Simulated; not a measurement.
# B3LiCa4N6, PBE: a self-consistent calculation at fixed positions

Program: an electronic-structure code (development build), plane waves with its own PAW datasets. The cell is strained, with displaced atoms. It was generated, and needn't be a real material.

## Input

Lengths are in Å, energies in eV and positions fractional. Keys for the starting density, mixing and convergence are left out.

```yaml
crystal:
  lattice:
    - [-3.483303, 3.421828, 3.465415]
    - [3.551186, -3.479051, 3.590521]
    - [3.526052, 3.5218, -3.522638]
  atoms:
    - { symbol: B, position: [0.003689, 0.499111, 0.510027] }
    - { symbol: B, position: [0.524216, 0.023591, 0.498443] }
    - { symbol: B, position: [0.487011, 0.531371, 0.000381] }
    - { symbol: Li, position: [0.999953, 0.990709, 0.008838] }
    - { symbol: Ca, position: [0.491, 0.487536, 0.483015] }
    - { symbol: Ca, position: [0.501257, 0.999376, 0.015134] }
    - { symbol: Ca, position: [0.969637, 0.99449, 0.477509] }
    - { symbol: Ca, position: [0.006833, 0.495257, 0.992735] }
    - { symbol: "N", position: [0.963998, 0.303389, 0.324548] }
    - { symbol: "N", position: [0.278996, 0.957036, 0.270711] }
    - { symbol: "N", position: [0.959318, 0.657832, 0.682454] }
    - { symbol: "N", position: [0.728769, 0.016611, 0.696825] }
    - { symbol: "N", position: [0.306134, 0.308678, 0.988499] }
    - { symbol: "N", position: [0.69474, 0.684157, 0.976148] }
kpoints:
  mp_grid: { grid: [4, 4, 4], shift: [0.5, 0.5, 0.5] }
magnetization:
  spin_polarized: false
scf:
  occupations: { method: fermi_dirac }
  lower_state_search: "off"
hamiltonian:
  pseudopotentials: { kind: paw }
  xc: pbe
basis:
  ecutwfc: 420
```

## Result

- Free energy: -10257.4304 eV per cell, -732.6736 eV per atom (its zero depends on the PAW datasets)
- Energy extrapolated to zero smearing: -10257.4304 eV per cell
- Valence electrons: 82
- k-points at the start of the run: 32
- Spin: not polarised

Electrons near each atom are the smooth valence density's integral over a sphere (radii in Å: B 1.15, Li 1.40, Ca 1.40, N 1.02). The spheres may overlap, only waves up to 11 Å⁻¹ are summed, and the values aren't ionic charges.

| Atom | Electrons |
|---|---|
| B 1 | 4.90 |
| B 2 | 3.85 |
| B 3 | 4.12 |
| Li 4 | 3.47 |
| Ca 5 | 8.57 |
| Ca 6 | 8.60 |
| Ca 7 | 8.63 |
| Ca 8 | 8.67 |
| N 9 | 5.28 |
| N 10 | 5.00 |
| N 11 | 5.12 |
| N 12 | 5.01 |
| N 13 | 5.03 |
| N 14 | 5.06 |

Long-wave Fourier components of the smooth valence density, as its integral over the cell times exp(-iG·r), in electrons:

| h k l | d, Å | Re | Im |
|---|---|---|---|
| 0 1 0 | 5.045 | 1.75 | -0.15 |
| 0 1 -1 | 4.989 | 2.55 | 4.34 |
| 0 0 1 | 4.987 | 3.45 | -1.42 |
| 1 0 -1 | 4.948 | 2.80 | -4.47 |
| 1 -1 0 | 4.925 | 2.28 | 1.83 |
| 1 0 0 | 4.908 | 4.59 | 3.10 |
| 1 -1 -1 | 3.538 | -8.17 | -1.98 |
| 1 1 -1 | 3.527 | -9.77 | 1.96 |
| 1 -1 1 | 3.471 | -9.21 | -0.02 |
| 0 2 -1 | 2.902 | -11.5 | 0.15 |
| 0 1 1 | 2.901 | -6.80 | -1.38 |
| 1 -2 0 | 2.893 | -9.87 | 0.57 |
| 1 1 0 | 2.882 | -7.31 | 1.12 |
| 1 0 -2 | 2.880 | -7.27 | -1.29 |

This state isn't known to be the ground state.
